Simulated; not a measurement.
# Na2Ta2Ag2, a composed functional: a self-consistent calculation at fixed positions

Program: an electronic-structure code (development build), plane waves with its own PAW datasets. The cell is a known structure type with other elements put in, at an estimated volume, with no exact symmetry. It was generated, and needn't be a real material.

## Input

Lengths are in Å, energies in eV and positions fractional. Keys for the starting density, mixing and convergence are left out.

```yaml
crystal:
  lattice:
    - [-2.25119116, 3.68100609, 3.8278374]
    - [4.50331629, -0.00083143, 0.00134718]
    - [2.2498299, 3.68004497, -3.82771273]
  atoms:
    - { symbol: Na, position: [0.634122, 0.582945, 0.385879] }
    - { symbol: Na, position: [0.221162, 0.695631, 0.79356] }
    - { symbol: Ta, position: [0.630188, 0.32963, 0.9764] }
    - { symbol: Ta, position: [0.015093, 0.313781, 0.383324] }
    - { symbol: Ag, position: [0.207495, 0.972618, 0.247331] }
    - { symbol: Ag, position: [0.752346, 0.976541, 0.794239] }
kpoints:
  mp_grid: { grid: [4, 5, 4], shift: [0.5, 0.0, 0.5] }
magnetization:
  spin_polarized: false
scf:
  occupations: { method: fermi_dirac }
  lower_state_search: "off"
hamiltonian:
  pseudopotentials: { kind: paw }
  xc: { exchange: pbe, correlation: lyp }
basis:
  ecutwfc: 420
```

## Result

- Free energy: -37983.8727 eV per cell, -6330.6454 eV per atom (its zero depends on the PAW datasets)
- Energy extrapolated to zero smearing: -37983.7764 eV per cell
- Valence electrons: 82
- k-points at the start of the run: 40
- Spin: not polarised

Electrons near each atom are the smooth valence density's integral over a sphere (radii in Å: Na 1.40, Ta 1.40, Ag 1.40). The spheres may overlap, only waves up to 11 Å⁻¹ are summed, and the values aren't ionic charges.

| Atom | Electrons |
|---|---|
| Na 1 | 8.50 |
| Na 2 | 8.43 |
| Ta 3 | 11.15 |
| Ta 4 | 11.14 |
| Ag 5 | 18.31 |
| Ag 6 | 18.39 |

Long-wave Fourier components of the smooth valence density, as its integral over the cell times exp(-iG·r), in electrons:

| h k l | d, Å | Re | Im |
|---|---|---|---|
| 1 0 0 | 5.307 | 3.94 | 5.26 |
| 0 0 1 | 5.306 | 3.49 | -3.61 |
| 0 1 0 | 3.883 | 12.9 | 0.19 |
| 1 -1 -1 | 3.881 | 17.5 | 1.36 |
| 1 -1 0 | 3.842 | -1.79 | -1.24 |
| 0 1 1 | 3.841 | -1.21 | 1.11 |
| 1 0 -1 | 3.828 | 11.5 | 9.80 |
| 1 0 1 | 3.680 | -25.8 | -1.25 |
| 0 1 -1 | 2.713 | 12.0 | -3.70 |
| 1 1 0 | 2.712 | 13.1 | -5.78 |
| 2 -1 -1 | 2.711 | 9.60 | -7.03 |
| 1 -1 -2 | 2.711 | 10.5 | -5.46 |
| 1 -1 1 | 2.672 | -26.3 | -12.9 |
| 2 -1 0 | 2.671 | -20.7 | 17.8 |

This state isn't known to be the ground state.
